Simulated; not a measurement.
# Mo2P2O10, a composed functional: a self-consistent calculation at fixed positions

Program: an electronic-structure code (development build), plane waves with its own PAW datasets. The cell matches entry 4000897 of the Crystallography Open Database, at 1.040 times its volume per atom.

## Input

Lengths are in Å, energies in eV and positions fractional. Keys for the starting density, mixing and convergence are left out.

```yaml
crystal:
  lattice:
    - [3.75141642, 3.65437196, 0.0]
    - [3.75141642, -3.65437196, 0.0]
    - [3.50609467, 0.0, -6.49913149]
  atoms:
    - { symbol: Mo, position: [0.7413, 0.2587, 0.5] }
    - { symbol: Mo, position: [0.2587, 0.7413, 0.0] }
    - { symbol: P, position: [0.84884, 0.61936, 0.7769] }
    - { symbol: P, position: [0.61936, 0.84884, 0.2769] }
    - { symbol: O, position: [0.06938, 0.41242, 0.2719] }
    - { symbol: O, position: [0.41242, 0.06938, 0.7719] }
    - { symbol: O, position: [0.91114, 0.87586, 0.5856] }
    - { symbol: O, position: [0.87586, 0.91114, 0.0856] }
    - { symbol: O, position: [0.09466, 0.54734, 0.8585] }
    - { symbol: O, position: [0.54734, 0.09466, 0.3585] }
    - { symbol: O, position: [0.7976, 0.3784, 0.72023] }
    - { symbol: O, position: [0.3784, 0.7976, 0.22023] }
    - { symbol: O, position: [0.5537, 0.5449, 0.9492] }
    - { symbol: O, position: [0.5449, 0.5537, 0.4492] }
kpoints:
  mp_grid: { grid: [4, 4, 3], shift: [0.5, 0.5, 0.0] }
magnetization:
  spin_polarized: false
scf:
  occupations: { method: fermi_dirac }
  lower_state_search: "off"
hamiltonian:
  pseudopotentials: { kind: paw }
  xc: { exchange: { slater: 0.73, pbe: 0.27 }, correlation: pbesol }
basis:
  ecutwfc: 420
```

## Result

- Free energy: -16686.3430 eV per cell, -1191.8816 eV per atom (its zero depends on the PAW datasets)
- Energy extrapolated to zero smearing: -16686.2030 eV per cell
- Valence electrons: 98
- k-points at the start of the run: 16
- Spin: not polarised

Electrons near each atom are the smooth valence density's integral over a sphere (radii in Å: Mo 1.40, P 1.39, O 0.95). The spheres may overlap, only waves up to 11 Å⁻¹ are summed, and the values aren't ionic charges.

| Atom | Electrons |
|---|---|
| Mo 1 | 13.16 |
| Mo 2 | 13.16 |
| P 3 | 9.44 |
| P 4 | 9.44 |
| O 5 | 5.58 |
| O 6 | 5.58 |
| O 7 | 5.83 |
| O 8 | 5.83 |
| O 9 | 5.78 |
| O 10 | 5.78 |
| O 11 | 5.90 |
| O 12 | 5.90 |
| O 13 | 5.89 |
| O 14 | 5.89 |

Long-wave Fourier components of the smooth valence density, as the integral over the cell of the density times exp(-iG·r), in electrons:

| h k l | d, Å | Re | Im |
|---|---|---|---|
| 0 1 0 | 4.900 | -6.13 | 9.31 |
| 1 0 0 | 4.900 | -6.13 | 9.31 |
| 0 1 1 | 4.811 | 0.82 | 16.6 |
| 1 0 1 | 4.811 | -0.82 | -16.6 |
| 1 -1 0 | 3.654 | -21.1 | 0.00 |
| 0 1 -1 | 3.381 | -7.15 | 25.6 |
| 1 0 -1 | 3.381 | 7.15 | -25.6 |
| 1 1 0 | 3.302 | 11.5 | 0.64 |
| 0 1 2 | 3.295 | 2.91 | -5.81 |
| 1 0 2 | 3.295 | 2.91 | -5.81 |
| 0 0 2 | 3.250 | 5.05 | 6.63 |
| 1 1 2 | 3.196 | 33.6 | -0.25 |
| 1 -1 1 | 3.185 | 14.3 | 4.01 |
| 1 -1 -1 | 3.185 | -14.3 | 4.01 |

This state isn't known to be the ground state.
